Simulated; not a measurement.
# Sr4Fe2F2Br6, PBE: a self-consistent calculation at fixed positions

Program: an electronic-structure code (development build), plane waves with its own PAW datasets. The cell is a known structure type with other elements put in, at an estimated volume. It was generated, and needn't be a real material.

## Input

Lengths are in Å, energies in eV and positions fractional. Keys for the starting density, mixing and convergence are left out.

```yaml
crystal:
  lattice:
    - [4.615698, 0.0, 0.0]
    - [0.0, 4.615698, 0.0]
    - [0.0, 0.0, 15.727822]
  atoms:
    - { symbol: Sr, position: [0.25, 0.25, 0.1219] }
    - { symbol: Sr, position: [0.75, 0.75, 0.8781] }
    - { symbol: Sr, position: [0.25, 0.25, 0.39498] }
    - { symbol: Sr, position: [0.75, 0.75, 0.60502] }
    - { symbol: Fe, position: [0.75, 0.75, 0.27216] }
    - { symbol: Fe, position: [0.25, 0.25, 0.72784] }
    - { symbol: F, position: [0.75, 0.75, 0.0674] }
    - { symbol: F, position: [0.25, 0.25, 0.9326] }
    - { symbol: Br, position: [0.25, 0.75, 0.2461] }
    - { symbol: Br, position: [0.75, 0.25, 0.2461] }
    - { symbol: Br, position: [0.75, 0.25, 0.7539] }
    - { symbol: Br, position: [0.25, 0.75, 0.7539] }
    - { symbol: Br, position: [0.75, 0.75, 0.4188] }
    - { symbol: Br, position: [0.25, 0.25, 0.5812] }
kpoints:
  mp_grid: { grid: [4, 4, 2], shift: [0.0, 0.0, 0.5] }
magnetization:
  spin_polarized: false
scf:
  occupations: { method: fermi_dirac, width: 0.0585 }
  lower_state_search: "off"
hamiltonian:
  pseudopotentials: { kind: paw }
  xc: pbe
basis:
  ecutwfc: 420
```

## Result

- Free energy: -41464.0686 eV per cell, -2961.7192 eV per atom (its zero depends on the PAW datasets)
- Energy extrapolated to zero smearing: -41464.0077 eV per cell
- Valence electrons: 128
- k-points at the start of the run: 6
- Spin: not polarised

Electrons near each atom are the smooth valence density's integral over a sphere (radii in Å: Sr 1.40, Fe 1.40, F 0.96, Br 1.40). The spheres may overlap, only waves up to 11 Å⁻¹ are summed, and the values aren't ionic charges.

| Atom | Electrons |
|---|---|
| Sr 1 | 7.96 |
| Sr 2 | 7.96 |
| Sr 3 | 8.03 |
| Sr 4 | 8.03 |
| Fe 5 | 16.21 |
| Fe 6 | 16.21 |
| F 7 | 6.61 |
| F 8 | 6.61 |
| Br 9 | 6.38 |
| Br 10 | 6.38 |
| Br 11 | 6.38 |
| Br 12 | 6.38 |
| Br 13 | 6.26 |
| Br 14 | 6.26 |

Long-wave Fourier components of the smooth valence density, as its integral over the cell times exp(-iG·r), in electrons:

| h k l | d, Å | Re | Im |
|---|---|---|---|
| 0 0 1 | 15.728 | -4.18 | 0.00 |
| 0 0 2 | 7.864 | -33.4 | 0.00 |
| 0 0 3 | 5.243 | 9.50 | 0.00 |
| 0 1 1 | 4.429 | 19.8 | 0.00 |
| 0 1 -1 | 4.429 | -19.8 | 0.00 |
| 1 0 1 | 4.429 | 19.8 | 0.00 |
| 1 0 -1 | 4.429 | -19.8 | 0.00 |
| 0 1 2 | 3.981 | -5.38 | 0.00 |
| 0 1 -2 | 3.981 | 5.38 | 0.00 |
| 1 0 2 | 3.981 | -5.38 | 0.00 |
| 1 0 -2 | 3.981 | 5.38 | 0.00 |
| 0 0 4 | 3.932 | 11.3 | 0.00 |
| 0 1 3 | 3.464 | -21.8 | 0.00 |
| 0 1 -3 | 3.464 | 21.8 | 0.00 |

This state isn't known to be the ground state.
